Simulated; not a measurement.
# H2BaGa2, revPBE0: a self-consistent calculation at fixed positions

Program: an electronic-structure code (development build), plane waves with its own PAW datasets. The cell matches entry 4123998 of the Crystallography Open Database, at 1.010 times its volume per atom.

## Input

Lengths are in Å, energies in eV and positions fractional. Keys for the starting density, mixing and convergence are left out.

```yaml
crystal:
  lattice:
    - [2.272174, 3.935518, 0.0]
    - [-2.272174, 3.935518, 0.0]
    - [0.0, 0.0, 4.916136]
  atoms:
    - { symbol: H, position: [0.3333, 0.3334, 0.1232] }
    - { symbol: H, position: [0.6667, 0.6666, 0.8768] }
    - { symbol: Ba, position: [0.0, 0.0, 0.0] }
    - { symbol: Ga, position: [0.3333, 0.3334, 0.468] }
    - { symbol: Ga, position: [0.6667, 0.6666, 0.532] }
kpoints:
  mp_grid: { grid: [3, 3, 3], shift: [0, 0, 0] }
magnetization:
  spin_polarized: false
scf:
  occupations: { method: fermi_dirac }
hamiltonian:
  pseudopotentials: { kind: paw }
  xc: revpbe0
basis:
  ecutwfc: 420
```

## Result

The hybrid ran on the mesh above. Its free energy and density were then corrected to a 5×5×4 mesh, by adding the change that a revPBE run showed between the two meshes.

- Free energy: -13565.7270 eV per cell, -2713.1454 eV per atom (its zero depends on the PAW datasets)
- Valence electrons: 38
- k-points at the start of the run: 10
- Spin: not polarised

Electrons near each atom are the smooth valence density's integral over a sphere (radii in Å: H 0.66, Ba 1.40, Ga 1.40). The spheres may overlap, only waves up to 11 Å⁻¹ are summed, and the values aren't ionic charges.

| Atom | Electrons |
|---|---|
| H 1 | 0.68 |
| H 2 | 0.68 |
| Ba 3 | 7.35 |
| Ga 4 | 12.12 |
| Ga 5 | 12.12 |

Long-wave Fourier components of the smooth valence density, as its integral over the cell times exp(-iG·r), in electrons:

| h k l | d, Å | Re | Im |
|---|---|---|---|
| 0 0 1 | 4.916 | -14.3 | 0.00 |
| 0 1 0 | 3.936 | -6.12 | 0.00 |
| 1 0 0 | 3.936 | -6.10 | 0.00 |
| 1 1 0 | 3.936 | -6.10 | 0.00 |
| 0 1 1 | 3.072 | 7.95 | 0.00 |
| 0 1 -1 | 3.072 | 16.1 | 0.00 |
| 1 0 1 | 3.072 | 7.95 | 0.00 |
| 1 0 -1 | 3.072 | 16.1 | 0.00 |
| 1 1 1 | 3.072 | 16.1 | 0.00 |
| 1 1 -1 | 3.072 | 7.95 | 0.00 |
| 0 0 2 | 2.458 | 17.1 | 0.00 |
| 1 2 0 | 2.272 | 17.9 | 0.00 |
| 1 -1 0 | 2.272 | 17.9 | 0.00 |
| 2 1 0 | 2.272 | 17.9 | 0.00 |

This state isn't known to be the ground state.
